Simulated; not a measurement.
# B3C2Y2Zr3S3, a composed functional: a self-consistent calculation at fixed positions

Program: an electronic-structure code (development build), plane waves with its own PAW datasets. The cell is a stack of two films. It was generated, and needn't be a real material.

## Input

Lengths are in Å, energies in eV and positions fractional. Keys for the starting density, mixing and convergence are left out.

```yaml
crystal:
  lattice:
    - [3.498709, -0.022539, 0.032221]
    - [0.023277, -3.613924, -0.010349]
    - [0.1636, 0.050883, 17.552008]
  atoms:
    - { symbol: B, position: [0.004039, 0.06875, 0.196509] }
    - { symbol: C, position: [0.999767, 0.086708, 0.116018] }
    - { symbol: C, position: [0.980181, 0.076452, 0.279276] }
    - { symbol: B, position: [0.005462, 0.059689, 0.025447] }
    - { symbol: B, position: [0.013809, 0.060605, 0.371724] }
    - { symbol: "Y", position: [0.524055, 0.570209, 0.304783] }
    - { symbol: "Y", position: [0.497238, 0.560717, 0.092198] }
    - { symbol: Zr, position: [0.554711, 0.907021, 0.54445] }
    - { symbol: Zr, position: [0.555879, 0.899461, 0.742447] }
    - { symbol: Zr, position: [0.556132, 0.896824, 0.942723] }
    - { symbol: S, position: [0.067651, 0.385868, 0.447004] }
    - { symbol: S, position: [0.038693, 0.401976, 0.647387] }
    - { symbol: S, position: [0.055701, 0.379196, 0.84334] }
kpoints:
  mp_grid: { grid: [5, 5, 1], shift: [0.5, 0.5, 0.0] }
magnetization:
  spin_polarized: false
scf:
  occupations: { method: fermi_dirac }
  lower_state_search: "off"
hamiltonian:
  pseudopotentials: { kind: paw }
  xc:
    exchange: { pbe: { weight: 1.0, kappa: 0.846, mu: 0.2331 } }
    correlation: pbe
basis:
  ecutwfc: 420
```

## Result

- Free energy: -23988.0278 eV per cell, -1845.2329 eV per atom (its zero depends on the PAW datasets)
- Energy extrapolated to zero smearing: -23987.9242 eV per cell
- Valence electrons: 93
- k-points at the start of the run: 13
- Spin: not polarised

Electrons near each atom are the smooth valence density's integral over a sphere (radii in Å: B 1.15, C 1.06, Y 1.40, Zr 1.40, S 1.32). The spheres may overlap, only waves up to 11 Å⁻¹ are summed, and the values aren't ionic charges.

| Atom | Electrons |
|---|---|
| B 1 | 3.70 |
| C 2 | 4.24 |
| C 3 | 4.16 |
| B 4 | 3.11 |
| B 5 | 3.17 |
| Y 6 | 8.97 |
| Y 7 | 9.05 |
| Zr 8 | 9.75 |
| Zr 9 | 9.77 |
| Zr 10 | 10.04 |
| S 11 | 5.52 |
| S 12 | 5.22 |
| S 13 | 5.24 |

Long-wave Fourier components of the smooth valence density, as its integral over the cell times exp(-iG·r), in electrons:

| h k l | d, Å | Re | Im |
|---|---|---|---|
| 0 0 1 | 17.549 | 2.78 | -1.12 |
| 0 0 2 | 8.775 | 0.88 | -1.49 |
| 0 0 3 | 5.850 | 4.62 | -0.80 |
| 0 0 4 | 4.387 | 3.27 | -9.49 |
| 0 1 0 | 3.614 | 7.85 | 6.05 |
| 0 1 -1 | 3.544 | 5.03 | -5.62 |
| 0 1 1 | 3.535 | -2.15 | 9.03 |
| 0 0 5 | 3.510 | -15.8 | 9.82 |
| 1 0 0 | 3.498 | -11.8 | 4.78 |
| 1 0 1 | 3.443 | -4.65 | -4.23 |
| 1 0 -1 | 3.418 | -1.27 | 5.39 |
| 0 1 -2 | 3.348 | 2.78 | 2.55 |
| 0 1 2 | 3.334 | 3.94 | 1.19 |
| 1 0 2 | 3.270 | -3.03 | 1.31 |

This state isn't known to be the ground state.
